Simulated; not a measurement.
# Zn2TlCo2, a composed functional: a self-consistent calculation at fixed positions

Program: an electronic-structure code (development build), plane waves with its own PAW datasets. The cell is a known structure type with other elements put in, then strained and with its atoms displaced. It was generated, and needn't be a real material.

## Input

Lengths are in Å, energies in eV and positions fractional. Keys for the starting density, mixing and convergence are left out.

```yaml
crystal:
  lattice:
    - [-0.074439, 3.595946, -0.014397]
    - [3.643222, -0.074439, 0.048302]
    - [1.700751, 1.785684, -6.243212]
  atoms:
    - { symbol: Zn, position: [0.341463, 0.39665, 0.322961] }
    - { symbol: Zn, position: [0.683694, 0.62941, 0.733263] }
    - { symbol: Tl, position: [0.009674, 0.005681, 0.977056] }
    - { symbol: Co, position: [0.680447, 0.298295, 0.520778] }
    - { symbol: Co, position: [0.221726, 0.788882, 0.50001] }
kpoints:
  mp_grid: { grid: [3, 3, 2], shift: [0, 0, 0] }
magnetization:
  spin_polarized: false
scf:
  occupations: { method: fermi_dirac }
hamiltonian:
  pseudopotentials: { kind: paw }
  xc:
    exchange: pbe
    correlation: pbe
    exx: { coeff: 0.224, omega: 0.337 }
basis:
  ecutwfc: 420
```

## Result

The hybrid ran on the mesh above. Its free energy and density were then corrected to a 5×5×3 mesh, by adding the change that a PBE run showed between the two meshes.

- Free energy: -28327.4471 eV per cell, -5665.4894 eV per atom (its zero depends on the PAW datasets)
- Valence electrons: 71
- k-points at the start of the run: 10
- Spin: not polarised

Electrons near each atom are the smooth valence density's integral over a sphere (radii in Å: Zn 1.40, Tl 1.40, Co 1.39). The spheres may overlap, only waves up to 11 Å⁻¹ are summed, and the values aren't ionic charges.

| Atom | Electrons |
|---|---|
| Zn 1 | 12.17 |
| Zn 2 | 11.91 |
| Tl 3 | 11.25 |
| Co 4 | 17.30 |
| Co 5 | 17.27 |

Long-wave Fourier components of the smooth valence density, as its integral over the cell times exp(-iG·r), in electrons:

| h k l | d, Å | Re | Im |
|---|---|---|---|
| 0 0 1 | 6.258 | -26.5 | 4.69 |
| 0 1 0 | 3.520 | -6.29 | 1.04 |
| 0 1 1 | 3.471 | 2.78 | 1.98 |
| 1 0 1 | 3.461 | -2.87 | 4.34 |
| 1 0 0 | 3.447 | -3.98 | -0.82 |
| 0 0 2 | 3.129 | 18.7 | 3.78 |
| 0 1 -1 | 2.779 | 19.1 | 0.39 |
| 1 0 2 | 2.733 | 18.7 | -4.50 |
| 1 0 -1 | 2.713 | 25.8 | 1.95 |
| 0 1 2 | 2.708 | 16.6 | -3.58 |
| 1 -1 0 | 2.611 | 1.19 | -12.8 |
| 1 1 1 | 2.506 | -3.03 | -4.03 |
| 1 -1 1 | 2.431 | 25.5 | 11.5 |
| 1 -1 -1 | 2.389 | 13.7 | 10.5 |

This state isn't known to be the ground state.
